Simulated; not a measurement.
# Si2Pd2Th, r2SCAN: a self-consistent calculation at fixed positions

Program: an electronic-structure code (development build), plane waves with its own PAW datasets. The cell is a known structure type with other elements put in, at an estimated volume. It was generated, and needn't be a real material.

## Input

Lengths are in Å, energies in eV and positions fractional. Keys for the starting density, mixing and convergence are left out.

```yaml
crystal:
  lattice:
    - [0.0, 4.181454, 0.0]
    - [4.181454, 0.0, 0.0]
    - [2.090727, 2.090727, -4.807527]
  atoms:
    - { symbol: Si, position: [0.375, 0.375, 0.25] }
    - { symbol: Si, position: [0.625, 0.625, 0.75] }
    - { symbol: Pd, position: [0.75, 0.25, 0.5] }
    - { symbol: Pd, position: [0.25, 0.75, 0.5] }
    - { symbol: Th, position: [0.0, 0.0, 0.0] }
kpoints:
  mp_grid: { grid: [5, 5, 4], shift: [0.0, 0.0, 0.5] }
magnetization:
  spin_polarized: false
scf:
  occupations: { method: fermi_dirac }
  lower_state_search: "off"
hamiltonian:
  pseudopotentials: { kind: paw }
  xc: r2scan
basis:
  ecutwfc: 500
```

## Result

- Free energy: -28498.7560 eV per cell, -5699.7512 eV per atom (its zero depends on the PAW datasets)
- Energy extrapolated to zero smearing: -28498.7175 eV per cell
- Valence electrons: 56
- k-points at the start of the run: 30
- Spin: not polarised

Electrons near each atom are the smooth valence density's integral over a sphere (radii in Å: Si 1.40, Pd 1.40, Th 1.40). The spheres may overlap, only waves up to 11 Å⁻¹ are summed, and the values aren't ionic charges.

| Atom | Electrons |
|---|---|
| Si 1 | 3.87 |
| Si 2 | 3.87 |
| Pd 3 | 17.75 |
| Pd 4 | 17.75 |
| Th 5 | 8.53 |

Long-wave Fourier components of the smooth valence density, as its integral over the cell times exp(-iG·r), in electrons:

| h k l | d, Å | Re | Im |
|---|---|---|---|
| 0 0 1 | 4.808 | -22.6 | 0.00 |
| 0 1 0 | 3.834 | 3.07 | 0.00 |
| 0 1 1 | 3.834 | 3.07 | 0.00 |
| 1 0 0 | 3.834 | 3.07 | 0.00 |
| 1 0 1 | 3.834 | 3.07 | 0.00 |
| 1 1 1 | 2.957 | -17.4 | 0.00 |
| 1 -1 0 | 2.957 | -17.4 | 0.00 |
| 0 1 2 | 2.544 | 3.31 | 0.00 |
| 0 1 -1 | 2.544 | 3.31 | 0.00 |
| 1 0 2 | 2.544 | 3.31 | 0.00 |
| 1 0 -1 | 2.544 | 3.31 | 0.00 |
| 1 1 0 | 2.518 | 22.3 | 0.00 |
| 1 1 2 | 2.518 | 22.3 | 0.00 |
| 1 -1 1 | 2.518 | 22.3 | 0.00 |

This state isn't known to be the ground state.
